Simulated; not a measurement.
# RuSi2S2CuSc, r2SCAN: a self-consistent calculation at fixed positions

Program: an electronic-structure code (development build), plane waves with its own PAW datasets. The cell is a stack of two films. It was generated, and needn't be a real material.

## Input

Lengths are in Å, energies in eV and positions fractional. Keys for the starting density, mixing and convergence are left out.

```yaml
crystal:
  lattice:
    - [3.636512, 0.012013, 0.004957]
    - [1.80785, -3.168723, -0.002271]
    - [0.014759, 0.01633, 10.890217]
  atoms:
    - { symbol: Ru, position: [0.120652, 0.34217, 0.081136], spin: 2.0 }
    - { symbol: Si, position: [0.563392, 0.628872, 0.239075] }
    - { symbol: Si, position: [0.930605, 0.86731, 0.270156] }
    - { symbol: S, position: [0.149916, 0.743706, 0.473386] }
    - { symbol: S, position: [0.50792, 0.114161, 0.756733] }
    - { symbol: Cu, position: [0.216146, 0.707837, 0.857599], spin: 1.0 }
    - { symbol: Sc, position: [0.906315, 0.389856, 0.60431] }
kpoints:
  mp_grid: { grid: [6, 6, 2], shift: [0.0, 0.5, 0.0] }
magnetization:
  spin_polarized: true
scf:
  occupations: { method: fermi_dirac, width: 0.1275 }
hamiltonian:
  pseudopotentials: { kind: paw }
  xc: r2scan
basis:
  ecutwfc: 500
```

## Result

- Free energy: -17752.4540 eV per cell, -2536.0649 eV per atom (its zero depends on the PAW datasets)
- Energy extrapolated to zero smearing: -17752.3738 eV per cell
- Valence electrons: 66
- k-points at the start of the run: 36
- Spin: collinear
- Total spin moment of the cell: about 1.6 μB

Electrons near each atom are the smooth valence density's integral over a sphere (radii in Å: Ru 1.40, Si 1.40, S 1.32, Cu 1.40, Sc 1.40). The spheres may overlap, only waves up to 11 Å⁻¹ are summed, and the values aren't ionic charges. The spin moments are the program's own, from other spheres that don't overlap.

| Atom | Electrons | Spin moment, μB |
|---|---|---|
| Ru 1 | 14.76 | 1.45 |
| Si 2 | 4.20 | 0.00 |
| Si 3 | 4.18 | 0.01 |
| S 4 | 5.56 | 0.01 |
| S 5 | 5.56 | 0.01 |
| Cu 6 | 18.46 | 0.03 |
| Sc 7 | 9.61 | -0.03 |

Long-wave Fourier components of the smooth valence density, as its integral over the cell times exp(-iG·r), in electrons:

| h k l | d, Å | Re | Im |
|---|---|---|---|
| 0 0 1 | 10.890 | 11.2 | 10.8 |
| 0 0 2 | 5.445 | 0.06 | -1.02 |
| 0 0 3 | 3.630 | -14.1 | 0.62 |
| 0 1 0 | 3.175 | -12.5 | 4.67 |
| 1 0 0 | 3.164 | 14.7 | -19.0 |
| 1 1 0 | 3.147 | 2.53 | 2.09 |
| 0 1 -1 | 3.050 | 5.38 | 3.46 |
| 0 1 1 | 3.045 | -11.8 | 0.94 |
| 1 0 1 | 3.042 | 8.27 | -16.2 |
| 1 0 -1 | 3.036 | -4.19 | -14.6 |
| 1 1 1 | 3.024 | -5.09 | 16.0 |
| 1 1 -1 | 3.022 | 3.52 | -5.44 |
| 0 1 -2 | 2.746 | 19.1 | -10.5 |
| 1 0 2 | 2.741 | 19.2 | -8.63 |

This state isn't known to be the ground state.
